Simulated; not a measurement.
# Ge2Cu4S8Zn2, PBE: a self-consistent calculation at fixed positions

Program: an electronic-structure code (development build), plane waves with its own PAW datasets. The cell is a slab in vacuum. It was generated, and needn't be a real material.

## Input

Lengths are in Å, energies in eV and positions fractional. Keys for the starting density, mixing and convergence are left out.

```yaml
crystal:
  lattice:
    - [5.373205, 0.0, 0.0]
    - [2.449729, -9.735401, 0.0]
    - [0.0, 0.0, 17.935307]
  atoms:
    - { symbol: Ge, position: [0.329584, 0.270978, 0.097353] }
    - { symbol: Ge, position: [0.090408, 0.749856, 0.249806] }
    - { symbol: Cu, position: [0.198623, 0.655187, 0.060964], spin: 1.0 }
    - { symbol: Cu, position: [0.931337, 0.106619, 0.204009], spin: 1.0 }
    - { symbol: Cu, position: [0.560753, 0.905205, 0.136847], spin: 1.0 }
    - { symbol: Cu, position: [0.299148, 0.345816, 0.295353], spin: 1.0 }
    - { symbol: S, position: [0.25373, 0.079673, 0.1197] }
    - { symbol: S, position: [0.964637, 0.537461, 0.286075] }
    - { symbol: S, position: [0.372114, 0.699959, 0.155661] }
    - { symbol: S, position: [0.147575, 0.184946, 0.319954] }
    - { symbol: S, position: [0.839325, 0.812602, 0.034803] }
    - { symbol: S, position: [0.561366, 0.316721, 0.177088] }
    - { symbol: S, position: [0.0441, 0.480759, 0.06382] }
    - { symbol: S, position: [0.863105, 0.934446, 0.216118] }
    - { symbol: Zn, position: [0.013793, 0.030818, 0.007569] }
    - { symbol: Zn, position: [0.828816, 0.489925, 0.176595] }
kpoints:
  mp_grid: { grid: [4, 2, 1], shift: [0.0, 0.5, 0.0] }
magnetization:
  spin_polarized: true
scf:
  occupations: { method: fermi_dirac, width: 0.1313 }
hamiltonian:
  pseudopotentials: { kind: paw }
  xc: pbe
basis:
  ecutwfc: 420
```

## Result

- Free energy: -48942.2104 eV per cell, -3058.8881 eV per atom (its zero depends on the PAW datasets)
- Energy extrapolated to zero smearing: -48941.9940 eV per cell
- Valence electrons: 176
- k-points at the start of the run: 4
- Spin: collinear
- Total spin moment of the cell: about 0.4 μB

Electrons near each atom are the smooth valence density's integral over a sphere (radii in Å: Ge 1.40, Cu 1.40, S 1.32, Zn 1.40). The spheres may overlap, only waves up to 11 Å⁻¹ are summed, and the values aren't ionic charges. The spin moments are the program's own, from other spheres that don't overlap.

| Atom | Electrons | Spin moment, μB |
|---|---|---|
| Ge 1 | 13.46 | -0.01 |
| Ge 2 | 13.16 | 0.00 |
| Cu 3 | 19.03 | 0.00 |
| Cu 4 | 19.04 | 0.01 |
| Cu 5 | 18.75 | 0.00 |
| Cu 6 | 18.66 | 0.10 |
| S 7 | 5.64 | 0.00 |
| S 8 | 5.32 | 0.01 |
| S 9 | 5.55 | 0.00 |
| S 10 | 5.27 | 0.14 |
| S 11 | 5.21 | 0.00 |
| S 12 | 5.55 | 0.00 |
| S 13 | 5.42 | 0.00 |
| S 14 | 6.06 | 0.00 |
| Zn 15 | 10.86 | 0.00 |
| Zn 16 | 11.30 | 0.00 |

Long-wave Fourier components of the smooth valence density, as its integral over the cell times exp(-iG·r), in electrons:

| h k l | d, Å | Re | Im |
|---|---|---|---|
| 0 0 1 | 17.935 | 76.8 | -125 |
| 0 1 0 | 9.735 | 6.40 | -3.36 |
| 0 0 2 | 8.968 | -34.2 | -70.2 |
| 0 1 1 | 8.556 | 2.55 | 13.3 |
| 0 1 -1 | 8.556 | 21.1 | 14.9 |
| 0 1 2 | 6.596 | 16.7 | 4.43 |
| 0 1 -2 | 6.596 | -10.0 | 29.4 |
| 0 0 3 | 5.978 | -13.1 | -4.09 |
| 1 0 0 | 5.211 | 29.1 | -30.3 |
| 1 1 0 | 5.146 | -5.55 | 26.5 |
| 0 1 3 | 5.095 | -4.40 | -1.34 |
| 0 1 -3 | 5.095 | -27.2 | -5.31 |
| 1 0 1 | 5.004 | -7.74 | -26.1 |
| 1 0 -1 | 5.004 | 26.6 | 7.65 |

This state isn't known to be the ground state.
